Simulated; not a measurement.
# Pd4Ge4, r2SCAN: a self-consistent calculation at fixed positions

Program: an electronic-structure code (development build), plane waves with its own PAW datasets. The cell is disordered. It was generated, and needn't be a real material.

## Input

Lengths are in Å, energies in eV and positions fractional. Keys for the starting density, mixing and convergence are left out.

```yaml
crystal:
  lattice:
    - [5.236724, -0.435312, -0.264256]
    - [0.921662, 5.343072, 0.903612]
    - [0.601893, 0.285449, 4.52401]
  atoms:
    - { symbol: Pd, position: [0.738058, 0.089389, 0.779056] }
    - { symbol: Pd, position: [0.456797, 0.495326, 0.854906] }
    - { symbol: Pd, position: [0.369952, 0.847091, 0.164331] }
    - { symbol: Pd, position: [0.961499, 0.632446, 0.973944] }
    - { symbol: Ge, position: [0.767917, 0.760796, 0.461998] }
    - { symbol: Ge, position: [0.22914, 0.003305, 0.630885] }
    - { symbol: Ge, position: [0.932343, 0.169994, 0.238355] }
    - { symbol: Ge, position: [0.126456, 0.452139, 0.496009] }
kpoints:
  mp_grid: { grid: [4, 4, 4], shift: [0.0, 0.0, 0.0] }
magnetization:
  spin_polarized: false
scf:
  occupations: { method: fermi_dirac }
  lower_state_search: "off"
hamiltonian:
  pseudopotentials: { kind: paw }
  xc: r2scan
basis:
  ecutwfc: 500
```

## Result

- Free energy: -45154.4095 eV per cell, -5644.3012 eV per atom (its zero depends on the PAW datasets)
- Energy extrapolated to zero smearing: -45154.3604 eV per cell
- Valence electrons: 128
- k-points at the start of the run: 36
- Spin: not polarised

Electrons near each atom are the smooth valence density's integral over a sphere (radii in Å: Pd 1.40, Ge 1.40). The spheres may overlap, only waves up to 11 Å⁻¹ are summed, and the values aren't ionic charges.

| Atom | Electrons |
|---|---|
| Pd 1 | 17.54 |
| Pd 2 | 17.35 |
| Pd 3 | 17.50 |
| Pd 4 | 17.62 |
| Ge 5 | 13.29 |
| Ge 6 | 13.20 |
| Ge 7 | 13.23 |
| Ge 8 | 13.24 |

Long-wave Fourier components of the smooth valence density, as its integral over the cell times exp(-iG·r), in electrons:

| h k l | d, Å | Re | Im |
|---|---|---|---|
| 0 1 0 | 5.319 | 3.27 | 13.1 |
| 1 0 0 | 5.236 | 10.8 | 0.08 |
| 0 0 1 | 4.425 | 3.80 | 9.68 |
| 0 1 1 | 3.894 | -0.07 | 1.45 |
| 1 1 0 | 3.852 | 0.55 | 0.12 |
| 1 -1 0 | 3.622 | -6.21 | 13.2 |
| 1 0 1 | 3.483 | -13.0 | -6.94 |
| 1 0 -1 | 3.286 | -4.21 | 12.9 |
| 1 1 1 | 3.281 | -5.64 | 11.3 |
| 0 1 -1 | 3.059 | -14.7 | 9.38 |
| 1 -1 -1 | 2.989 | -19.9 | -16.1 |
| 0 2 0 | 2.659 | 13.2 | -11.2 |
| 1 -1 1 | 2.647 | -2.70 | 2.18 |
| 1 1 -1 | 2.635 | 35.3 | -1.42 |

This state isn't known to be the ground state.
